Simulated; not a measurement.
# B2, PBE: a self-consistent calculation at fixed positions

Program: an electronic-structure code (development build), plane waves with its own PAW datasets. The cell is a crystal's, with a point defect. It was generated, and needn't be a real material.

## Input

Lengths are in Å, energies in eV and positions fractional. Keys for the starting density, mixing and convergence are left out.

```yaml
crystal:
  lattice:
    - [1.672115, 2.933038, -0.010424]
    - [-1.65279, 2.921881, -0.017804]
    - [0.008491, -0.018749, 3.796884]
  atoms:
    - { symbol: B, position: [0.419232, 0.245502, 0.527769] }
    - { symbol: B, position: [0.745423, 0.58535, 0.535077] }
kpoints:
  mp_grid: { grid: [6, 6, 5], shift: [0.0, 0.5, 0.5] }
magnetization:
  spin_polarized: false
scf:
  occupations: { method: fermi_dirac }
  lower_state_search: "off"
hamiltonian:
  pseudopotentials: { kind: paw }
  xc: pbe
basis:
  ecutwfc: 420
```

## Result

- Free energy: -308.2394 eV per cell, -154.1197 eV per atom (its zero depends on the PAW datasets)
- Energy extrapolated to zero smearing: -308.2180 eV per cell
- Valence electrons: 6
- k-points at the start of the run: 90
- Spin: not polarised

Electrons near each atom are the smooth valence density's integral over a sphere (radii in Å: B 1.15). The spheres may overlap, only waves up to 11 Å⁻¹ are summed, and the values aren't ionic charges.

| Atom | Electrons |
|---|---|
| B 1 | 2.46 |
| B 2 | 2.46 |

Long-wave Fourier components of the smooth valence density, as its integral over the cell times exp(-iG·r), in electrons:

| h k l | d, Å | Re | Im |
|---|---|---|---|
| 0 0 1 | 3.797 | -3.56 | 0.71 |
| 1 1 0 | 2.927 | -1.12 | -0.02 |
| 1 0 0 | 2.900 | -1.00 | 0.57 |
| 0 1 0 | 2.883 | -0.89 | -0.52 |
| 1 1 -1 | 2.329 | 0.70 | 0.15 |
| 1 1 1 | 2.307 | 0.74 | -0.14 |
| 0 1 -1 | 2.306 | 0.52 | 0.47 |
| 1 0 -1 | 2.305 | 0.74 | -0.24 |
| 1 0 1 | 2.303 | 0.56 | -0.48 |
| 0 1 1 | 2.286 | 0.61 | 0.21 |
| 0 0 2 | 1.898 | 1.05 | -0.44 |
| 2 1 0 | 1.688 | 0.09 | -0.05 |
| 1 2 0 | 1.678 | 0.05 | 0.03 |
| 1 -1 0 | 1.662 | 0.03 | -0.05 |

This state isn't known to be the ground state.
